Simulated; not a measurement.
# Ca4Gd2, PBE0: a self-consistent calculation at fixed positions

Program: an electronic-structure code (development build), plane waves with its own PAW datasets. The cell is a known structure type with other elements put in, at an estimated volume. It was generated, and needn't be a real material.

## Input

Lengths are in Å, energies in eV and positions fractional. Keys for the starting density, mixing and convergence are left out.

```yaml
crystal:
  lattice:
    - [0.0, 4.40618589, 4.40618589]
    - [4.40618589, 0.0, 4.40618589]
    - [4.40618589, 4.40618589, 0.0]
  atoms:
    - { symbol: Ca, position: [0.625, 0.625, 0.625] }
    - { symbol: Ca, position: [0.125, 0.625, 0.625] }
    - { symbol: Ca, position: [0.625, 0.625, 0.125] }
    - { symbol: Ca, position: [0.625, 0.125, 0.625] }
    - { symbol: Gd, position: [0.0, 0.0, 0.0], spin: 7.0 }
    - { symbol: Gd, position: [0.25, 0.25, 0.25], spin: 7.0 }
kpoints:
  mp_grid: { grid: [4, 4, 4], shift: [0, 0, 0] }
magnetization:
  spin_polarized: true
scf:
  occupations: { method: gaussian, width: 0.1822 }
hamiltonian:
  pseudopotentials: { kind: paw }
  xc: pbe0
basis:
  ecutwfc: 420
```

## Result

- Free energy: -25933.4492 eV per cell, -4322.2415 eV per atom (its zero depends on the PAW datasets)
- Energy extrapolated to zero smearing: -25933.4396 eV per cell
- Valence electrons: 76
- k-points at the start of the run: 8
- Spin: collinear
- Total spin moment of the cell: about 17.7 μB

Electrons near each atom are the smooth valence density's integral over a sphere (radii in Å: Ca 1.40, Gd 1.40). The spheres may overlap, only waves up to 11 Å⁻¹ are summed, and the values aren't ionic charges. The spin moments are the program's own, from other spheres that don't overlap.

| Atom | Electrons | Spin moment, μB |
|---|---|---|
| Ca 1 | 8.61 | 0.03 |
| Ca 2 | 8.61 | 0.03 |
| Ca 3 | 8.61 | 0.03 |
| Ca 4 | 8.61 | 0.03 |
| Gd 5 | 15.66 | 7.85 |
| Gd 6 | 15.66 | 7.85 |

Long-wave Fourier components of the smooth valence density, as its integral over the cell times exp(-iG·r), in electrons:

| h k l | d, Å | Re | Im |
|---|---|---|---|
| 0 0 1 | 5.088 | 3.43 | -3.43 |
| 0 1 0 | 5.088 | 3.43 | -3.43 |
| 1 0 0 | 5.088 | 3.43 | -3.43 |
| 1 1 1 | 5.088 | 3.43 | 3.43 |
| 0 1 -1 | 3.116 | 21.3 | 0.00 |
| 1 0 -1 | 3.116 | 21.3 | 0.00 |
| 1 1 2 | 3.116 | 21.3 | 0.00 |
| 1 2 1 | 3.116 | 21.3 | 0.00 |
| 1 -1 0 | 3.116 | 21.3 | 0.00 |
| 2 1 1 | 3.116 | 21.3 | 0.00 |
| 0 1 2 | 2.657 | 16.3 | 16.3 |
| 0 2 1 | 2.657 | 16.3 | 16.3 |
| 1 0 2 | 2.657 | 16.3 | 16.3 |
| 1 2 2 | 2.657 | 16.3 | -16.3 |

This state isn't known to be the ground state.
